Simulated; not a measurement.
# Ba6Co3Br18, r2SCAN: a self-consistent calculation at fixed positions

Program: an electronic-structure code (development build), plane waves with its own PAW datasets. The cell is a slab in vacuum. It was generated, and needn't be a real material.

## Input

Lengths are in Å, energies in eV and positions fractional. Keys for the starting density, mixing and convergence are left out.

```yaml
crystal:
  lattice:
    - [7.203251, 0.0, 0.0]
    - [3.682024, -6.266092, 0.0]
    - [0.0, 0.0, 29.282597]
  atoms:
    - { symbol: Ba, position: [0.511109, 0.507521, 0.152341] }
    - { symbol: Ba, position: [0.805245, 0.8552, 0.352307] }
    - { symbol: Ba, position: [0.125201, 0.181006, 0.556322] }
    - { symbol: Ba, position: [0.823975, 0.8181, 0.04871] }
    - { symbol: Ba, position: [0.137776, 0.172685, 0.249495] }
    - { symbol: Ba, position: [0.478529, 0.528207, 0.456183] }
    - { symbol: Co, position: [0.167757, 0.16671, 0.098267] }
    - { symbol: Co, position: [0.473697, 0.511233, 0.297784] }
    - { symbol: Co, position: [0.822547, 0.863797, 0.50232] }
    - { symbol: Br, position: [0.967329, 0.523522, 0.149742] }
    - { symbol: Br, position: [0.282369, 0.86588, 0.354658] }
    - { symbol: Br, position: [0.616074, 0.170941, 0.554551] }
    - { symbol: Br, position: [0.351768, 0.323152, 0.052601] }
    - { symbol: Br, position: [0.655682, 0.666937, 0.254845] }
    - { symbol: Br, position: [0.961537, 0.016658, 0.46066] }
    - { symbol: Br, position: [0.327179, 0.825653, 0.050835] }
    - { symbol: Br, position: [0.684268, 0.187109, 0.254749] }
    - { symbol: Br, position: [0.957134, 0.537404, 0.465184] }
    - { symbol: Br, position: [0.953677, 0.032921, 0.149028] }
    - { symbol: Br, position: [0.307861, 0.372078, 0.353868] }
    - { symbol: Br, position: [0.660716, 0.710363, 0.553964] }
    - { symbol: Br, position: [0.456436, 0.027307, 0.148802] }
    - { symbol: Br, position: [0.794788, 0.355252, 0.34808] }
    - { symbol: Br, position: [0.116736, 0.711417, 0.55751] }
    - { symbol: Br, position: [0.840713, 0.321559, 0.049205] }
    - { symbol: Br, position: [0.169239, 0.699511, 0.24942] }
    - { symbol: Br, position: [0.464344, 0.033004, 0.459296] }
kpoints:
  mp_grid: { grid: [3, 3, 1], shift: [0.5, 0.0, 0.0] }
magnetization:
  spin_polarized: false
scf:
  occupations: { method: fermi_dirac, width: 0.1389 }
  lower_state_search: "off"
hamiltonian:
  pseudopotentials: { kind: paw }
  xc: r2scan
basis:
  ecutwfc: 500
```

## Result

- Free energy: -101496.7194 eV per cell, -3759.1378 eV per atom (its zero depends on the PAW datasets)
- Energy extrapolated to zero smearing: -101496.3422 eV per cell
- Valence electrons: 237
- k-points at the start of the run: 5
- Spin: not polarised

Electrons near each atom are the smooth valence density's integral over a sphere (radii in Å: Ba 1.40, Co 1.39, Br 1.40). The spheres may overlap, only waves up to 11 Å⁻¹ are summed, and the values aren't ionic charges.

| Atom | Electrons |
|---|---|
| Ba 1 | 7.26 |
| Ba 2 | 7.24 |
| Ba 3 | 7.24 |
| Ba 4 | 7.24 |
| Ba 5 | 7.26 |
| Ba 6 | 7.25 |
| Co 7 | 16.43 |
| Co 8 | 16.54 |
| Co 9 | 16.87 |
| Br 10 | 6.12 |
| Br 11 | 6.10 |
| Br 12 | 6.14 |
| Br 13 | 6.12 |
| Br 14 | 6.15 |
| Br 15 | 6.26 |
| Br 16 | 6.11 |
| Br 17 | 6.18 |
| Br 18 | 6.19 |
| Br 19 | 6.13 |
| Br 20 | 6.13 |
| Br 21 | 6.14 |
| Br 22 | 6.18 |
| Br 23 | 6.14 |
| Br 24 | 6.14 |
| Br 25 | 6.12 |
| Br 26 | 6.17 |
| Br 27 | 6.14 |

Long-wave Fourier components of the smooth valence density, as its integral over the cell times exp(-iG·r), in electrons:

| h k l | d, Å | Re | Im |
|---|---|---|---|
| 0 0 1 | 29.283 | -38.2 | -112 |
| 0 0 2 | 14.641 | 33.9 | -28.2 |
| 0 0 3 | 9.761 | -25.7 | -12.9 |
| 0 0 4 | 7.321 | 18.6 | -54.7 |
| 1 1 0 | 6.280 | 4.62 | 0.59 |
| 0 1 0 | 6.266 | 4.57 | 0.14 |
| 1 0 0 | 6.210 | 0.74 | 2.38 |
| 1 1 1 | 6.140 | -13.4 | -42.8 |
| 1 1 -1 | 6.140 | 5.04 | -11.1 |
| 0 1 1 | 6.127 | -9.02 | -12.4 |
| 0 1 -1 | 6.127 | 5.91 | -35.6 |
| 1 0 1 | 6.075 | -5.02 | -12.7 |
| 1 0 -1 | 6.075 | 10.6 | -33.7 |
| 0 0 5 | 5.856 | -49.4 | 0.27 |

This state isn't known to be the ground state.
